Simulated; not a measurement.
# NiSnF6, PBE: a self-consistent calculation at fixed positions

Program: an electronic-structure code (development build), plane waves with its own PAW datasets. The cell is strained, with displaced atoms. It was generated, and needn't be a real material.

## Input

Lengths are in Å, energies in eV and positions fractional. Keys for the starting density, mixing and convergence are left out.

```yaml
crystal:
  lattice:
    - [2.510435, 4.379772, -0.02559]
    - [-2.541651, 4.397795, 0.011078]
    - [-2.563897, 1.464475, 4.531746]
  atoms:
    - { symbol: Ni, position: [0.544729, 0.977788, 0.516272] }
    - { symbol: Sn, position: [0.99264, 0.983346, 0.995647] }
    - { symbol: F, position: [0.410884, 0.555511, 0.256592] }
    - { symbol: F, position: [0.049461, 0.14003, 0.284667] }
    - { symbol: F, position: [0.781063, 0.779031, 0.190879] }
    - { symbol: F, position: [0.618839, 0.389347, 0.776735] }
    - { symbol: F, position: [0.988652, 0.844869, 0.741734] }
    - { symbol: F, position: [0.179922, 0.270512, 0.716074] }
kpoints:
  mp_grid: { grid: [4, 5, 4], shift: [0.0, 0.0, 0.5] }
magnetization:
  spin_polarized: false
scf:
  occupations: { method: fermi_dirac }
  lower_state_search: "off"
hamiltonian:
  pseudopotentials: { kind: paw }
  xc: pbe
basis:
  ecutwfc: 420
```

## Result

- Free energy: -16709.6347 eV per cell, -2088.7043 eV per atom (its zero depends on the PAW datasets)
- Energy extrapolated to zero smearing: -16709.4784 eV per cell
- Valence electrons: 74
- k-points at the start of the run: 40
- Spin: not polarised

Electrons near each atom are the smooth valence density's integral over a sphere (radii in Å: Ni 1.38, Sn 1.40, F 0.96). The spheres may overlap, only waves up to 11 Å⁻¹ are summed, and the values aren't ionic charges.

| Atom | Electrons |
|---|---|
| Ni 1 | 16.63 |
| Sn 2 | 13.86 |
| F 3 | 6.73 |
| F 4 | 6.64 |
| F 5 | 6.77 |
| F 6 | 6.86 |
| F 7 | 6.80 |
| F 8 | 6.64 |

Long-wave Fourier components of the smooth valence density, as the integral over the cell of the density times exp(-iG·r), in electrons:

| h k l | d, Å | Re | Im |
|---|---|---|---|
| 0 0 1 | 4.516 | -4.90 | 2.17 |
| 0 1 1 | 4.191 | 1.82 | 3.21 |
| 1 1 0 | 4.179 | 0.89 | 4.58 |
| 1 0 0 | 4.137 | 1.61 | 4.52 |
| 1 0 -1 | 3.693 | 19.9 | -0.44 |
| 1 1 1 | 3.677 | 17.2 | 0.67 |
| 0 1 0 | 3.667 | 20.7 | 1.42 |
| 0 1 2 | 2.696 | 27.0 | 0.97 |
| 1 1 -1 | 2.686 | 23.8 | 1.71 |
| 1 0 1 | 2.657 | 18.2 | 1.78 |
| 1 2 1 | 2.540 | 4.70 | 1.00 |
| 1 -1 -1 | 2.526 | 6.02 | -2.46 |
| 2 1 0 | 2.524 | 7.57 | -4.62 |
| 1 0 -2 | 2.317 | -10.3 | 3.20 |

This state isn't known to be the ground state. Spin polarisation was switched off, and a magnetic state may lie much lower.
